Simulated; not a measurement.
# CrO2Cu, PBE +U: a self-consistent calculation at fixed positions

Program: an electronic-structure code (development build), plane waves with its own PAW datasets. The cell is a known structure type with other elements put in, then strained and with its atoms displaced. It was generated, and needn't be a real material.

## Input

Lengths are in Å, energies in eV and positions fractional. Keys for the starting density, mixing and convergence are left out.

```yaml
crystal:
  lattice:
    - [2.834133, 0.09722, 0.060513]
    - [-1.332871, 2.517755, -0.018541]
    - [0.068949, -1.682945, 5.931619]
  atoms:
    - { symbol: Cr, position: [0.504994, 0.998638, 0.5076], spin: -0.05 }
    - { symbol: O, position: [0.123381, 0.237159, 0.335581] }
    - { symbol: O, position: [0.880059, 0.770719, 0.665559] }
    - { symbol: Cu, position: [0.996234, 0.994743, 0.002308], spin: 0.0 }
kpoints:
  mp_grid: { grid: [7, 7, 3], shift: [0.0, 0.5, 0.5] }
magnetization:
  spin_polarized: true
scf:
  occupations: { method: fermi_dirac }
hamiltonian:
  pseudopotentials: { kind: paw }
  xc: pbe
  hubbard:
    projectors: all-electron-ortho-atomic
    sites:
      - { species: Cr, l: d, u_eff: 4.54 }
      - { species: Cu, l: d, u_eff: 2.33 }
basis:
  ecutwfc: 420
```

## Result

- Free energy: -11135.1884 eV per cell, -2783.7971 eV per atom (its zero depends on the PAW datasets)
- Valence electrons: 45
- Spin: collinear
- Total spin moment of the cell: about -3.0 μB

Electrons near each atom are the smooth valence density's integral over a sphere (radii in Å: Cr 1.40, O 0.95, Cu 1.40). The spheres may overlap, only waves up to 11 Å⁻¹ are summed, and the values aren't ionic charges. The spin moments are the program's own, from other spheres that don't overlap.

| Atom | Electrons | Spin moment, μB |
|---|---|---|
| Cr 1 | 14.53 | -2.35 |
| O 2 | 5.78 | 0.03 |
| O 3 | 5.83 | 0.03 |
| Cu 4 | 18.46 | -0.01 |

Long-wave Fourier components of the smooth valence density, as its integral over the cell times exp(-iG·r), in electrons:

| h k l | d, Å | Re | Im |
|---|---|---|---|
| 0 0 1 | 5.935 | -0.45 | 0.34 |
| 0 0 2 | 2.968 | 19.4 | -1.26 |
| 1 0 0 | 2.538 | 10.8 | 0.52 |
| 0 1 -1 | 2.533 | 11.4 | 0.03 |
| 0 1 0 | 2.467 | 22.0 | 0.49 |
| 1 0 -1 | 2.424 | 22.7 | 0.60 |
| 1 -1 0 | 2.377 | 10.7 | 0.27 |
| 1 -1 1 | 2.344 | 21.6 | -0.95 |
| 1 0 1 | 2.252 | 13.1 | -0.38 |
| 0 1 -2 | 2.214 | 13.2 | 1.64 |
| 1 -1 -1 | 2.090 | 12.7 | 0.00 |
| 0 1 1 | 2.087 | -0.96 | 0.66 |
| 1 0 -2 | 2.033 | -1.09 | 0.20 |
| 1 -1 2 | 2.026 | -0.86 | 0.42 |

This state isn't known to be the ground state.
